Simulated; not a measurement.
# Ag2Be4, a composed functional: a self-consistent calculation at fixed positions

Program: an electronic-structure code (development build), plane waves with its own PAW datasets. The cell matches entry 1509228 of the Crystallography Open Database, at 1.001 times its volume per atom.

## Input

Lengths are in Å, energies in eV and positions fractional. Keys for the starting density, mixing and convergence are left out.

```yaml
crystal:
  lattice:
    - [0.0, 3.144227, 3.144227]
    - [3.144227, 0.0, 3.144227]
    - [3.144227, 3.144227, 0.0]
  atoms:
    - { symbol: Ag, position: [0.0, 0.0, 0.0] }
    - { symbol: Ag, position: [0.25, 0.25, 0.25] }
    - { symbol: Be, position: [0.625, 0.625, 0.625] }
    - { symbol: Be, position: [0.125, 0.625, 0.625] }
    - { symbol: Be, position: [0.625, 0.625, 0.125] }
    - { symbol: Be, position: [0.625, 0.125, 0.625] }
kpoints:
  mp_grid: { grid: [5, 5, 5], shift: [0.0, 0.0, 0.0] }
magnetization:
  spin_polarized: false
scf:
  occupations: { method: fermi_dirac }
  lower_state_search: "off"
hamiltonian:
  pseudopotentials: { kind: paw }
  xc: { exchange: { rpw86: 0.59, b88: 0.41 }, correlation: lyp }
basis:
  ecutwfc: 420
```

## Result

- Free energy: -15618.4435 eV per cell, -2603.0739 eV per atom (its zero depends on the PAW datasets)
- Energy extrapolated to zero smearing: -15618.4191 eV per cell
- Valence electrons: 46
- k-points at the start of the run: 10
- Spin: not polarised

Electrons near each atom are the smooth valence density's integral over a sphere (radii in Å: Ag 1.40, Be 1.31). The spheres may overlap, only waves up to 11 Å⁻¹ are summed, and the values aren't ionic charges.

| Atom | Electrons |
|---|---|
| Ag 1 | 18.42 |
| Ag 2 | 18.42 |
| Be 3 | 2.24 |
| Be 4 | 2.24 |
| Be 5 | 2.24 |
| Be 6 | 2.24 |

Long-wave Fourier components of the smooth valence density, as its integral over the cell times exp(-iG·r), in electrons:

| h k l | d, Å | Re | Im |
|---|---|---|---|
| 0 0 1 | 3.631 | 12.9 | -12.9 |
| 0 1 0 | 3.631 | 12.9 | -12.9 |
| 1 0 0 | 3.631 | 12.9 | -12.9 |
| 1 1 1 | 3.631 | 12.9 | 12.9 |
| 0 1 -1 | 2.223 | 19.1 | 0.00 |
| 1 0 -1 | 2.223 | 19.1 | 0.00 |
| 1 1 2 | 2.223 | 19.1 | 0.00 |
| 1 2 1 | 2.223 | 19.1 | 0.00 |
| 1 -1 0 | 2.223 | 19.1 | 0.00 |
| 2 1 1 | 2.223 | 19.1 | 0.00 |
| 0 1 2 | 1.896 | 7.67 | 7.67 |
| 0 2 1 | 1.896 | 7.67 | 7.67 |
| 1 0 2 | 1.896 | 7.67 | 7.67 |
| 1 1 -1 | 1.896 | 7.67 | -7.67 |

This state isn't known to be the ground state.
